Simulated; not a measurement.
# H3TiLa, a composed functional: a self-consistent calculation at fixed positions

Program: an electronic-structure code (development build), plane waves with its own PAW datasets. The cell is a known structure type with other elements put in, then strained and with its atoms displaced. It was generated, and needn't be a real material.

## Input

Lengths are in Å, energies in eV and positions fractional. Keys for the starting density, mixing and convergence are left out.

```yaml
crystal:
  lattice:
    - [3.874767, -0.002497, -0.000505]
    - [-0.002497, 3.875618, -7.0e-05]
    - [-0.000505, -7.0e-05, 3.874911]
  atoms:
    - { symbol: H, position: [0.496875, 0.515896, 0.990597] }
    - { symbol: H, position: [0.994649, 0.489144, 0.485693] }
    - { symbol: H, position: [0.461854, 0.01006, 0.504447] }
    - { symbol: Ti, position: [0.54573, 0.490212, 0.457637] }
    - { symbol: La, position: [0.011572, 0.044762, 0.026034] }
kpoints:
  mp_grid: { grid: [5, 5, 5], shift: [0.0, 0.0, 0.0] }
magnetization:
  spin_polarized: false
scf:
  occupations: { method: tetrahedron }
  lower_state_search: "off"
hamiltonian:
  pseudopotentials: { kind: paw }
  xc: { exchange: r2scan, correlation: pbe }
basis:
  ecutwfc: 500
```

## Result

- Free energy: -8817.7393 eV per cell, -1763.5479 eV per atom (its zero depends on the PAW datasets)
- Valence electrons: 26
- k-points at the start of the run: 63
- Spin: not polarised

Electrons near each atom are the smooth valence density's integral over a sphere (radii in Å: H 0.66, Ti 1.40, La 1.40). The spheres may overlap, only waves up to 11 Å⁻¹ are summed, and the values aren't ionic charges.

| Atom | Electrons |
|---|---|
| H 1 | 0.70 |
| H 2 | 0.71 |
| H 3 | 0.69 |
| Ti 4 | 11.08 |
| La 5 | 8.29 |

Long-wave Fourier components of the smooth valence density, as its integral over the cell times exp(-iG·r), in electrons:

| h k l | d, Å | Re | Im |
|---|---|---|---|
| 0 1 0 | 3.876 | -3.99 | -2.21 |
| 0 0 1 | 3.875 | -3.54 | -3.29 |
| 1 0 0 | 3.875 | -3.38 | 1.92 |
| 1 -1 0 | 2.742 | 8.99 | -1.79 |
| 1 0 -1 | 2.740 | 8.37 | -3.08 |
| 0 1 -1 | 2.740 | 9.25 | -1.66 |
| 0 1 1 | 2.740 | 8.75 | 1.00 |
| 1 0 1 | 2.740 | 9.29 | -0.94 |
| 1 1 0 | 2.738 | 9.02 | -2.94 |
| 1 -1 -1 | 2.238 | -0.96 | 4.08 |
| 1 -1 1 | 2.238 | -1.89 | 0.83 |
| 1 1 -1 | 2.236 | -1.27 | 2.28 |
| 1 1 1 | 2.236 | -2.15 | -1.05 |
| 0 2 0 | 1.938 | 7.01 | -0.22 |

This state isn't known to be the ground state.
